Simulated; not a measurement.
# Th4Zn2, a composed functional: a self-consistent calculation at fixed positions

Program: an electronic-structure code (development build), plane waves with its own PAW datasets. The cell matches entry 2311002 of the Crystallography Open Database, at 1.005 times its volume per atom.

## Input

Lengths are in Å, energies in eV and positions fractional. Keys for the starting density, mixing and convergence are left out.

```yaml
crystal:
  lattice:
    - [-3.80579168, 3.80579168, 2.82429804]
    - [3.80579168, -3.80579168, 2.82429804]
    - [3.80579168, 3.80579168, -2.82429804]
  atoms:
    - { symbol: Th, position: [0.667, 0.167, 0.834] }
    - { symbol: Th, position: [0.167, 0.333, 0.5] }
    - { symbol: Th, position: [0.333, 0.833, 0.166] }
    - { symbol: Th, position: [0.833, 0.667, 0.5] }
    - { symbol: Zn, position: [0.25, 0.25, 0.0] }
    - { symbol: Zn, position: [0.75, 0.75, 0.0] }
kpoints:
  mp_grid: { grid: [4, 4, 4], shift: [0.5, 0.5, 0.5] }
magnetization:
  spin_polarized: false
scf:
  occupations: { method: cold, width: 0.1696 }
  lower_state_search: "off"
hamiltonian:
  pseudopotentials: { kind: paw }
  xc: { exchange: { b88: 0.86, pbe: 0.14 }, correlation: lyp }
basis:
  ecutwfc: 420
```

## Result

- Free energy: -59688.0955 eV per cell, -9948.0159 eV per atom (its zero depends on the PAW datasets)
- Energy extrapolated to zero smearing: -59688.0914 eV per cell
- Valence electrons: 72
- k-points at the start of the run: 11
- Spin: not polarised

Electrons near each atom are the smooth valence density's integral over a sphere (radii in Å: Th 1.40, Zn 1.40). The spheres may overlap, only waves up to 11 Å⁻¹ are summed, and the values aren't ionic charges.

| Atom | Electrons |
|---|---|
| Th 1 | 8.63 |
| Th 2 | 8.63 |
| Th 3 | 8.63 |
| Th 4 | 8.63 |
| Zn 5 | 11.46 |
| Zn 6 | 11.46 |

Long-wave Fourier components of the smooth valence density, as its integral over the cell times exp(-iG·r), in electrons:

| h k l | d, Å | Re | Im |
|---|---|---|---|
| 0 0 1 | 5.382 | 13.1 | 0.00 |
| 1 -1 0 | 5.382 | 13.1 | 0.00 |
| 1 -1 1 | 3.806 | 7.53 | 0.00 |
| 1 -1 -1 | 3.806 | 7.53 | 0.00 |
| 0 1 1 | 2.916 | 10.6 | 0.00 |
| 0 1 -2 | 2.916 | -10.6 | 0.00 |
| 1 0 1 | 2.916 | -10.6 | 0.00 |
| 1 0 -2 | 2.916 | 10.6 | 0.00 |
| 1 -2 0 | 2.916 | -10.6 | 0.00 |
| 1 -2 1 | 2.916 | 10.6 | 0.00 |
| 2 -1 0 | 2.916 | 10.6 | 0.00 |
| 2 -1 -1 | 2.916 | -10.6 | 0.00 |
| 1 1 -1 | 2.824 | -3.32 | 0.00 |
| 0 0 2 | 2.691 | 18.9 | 0.00 |

This state isn't known to be the ground state.
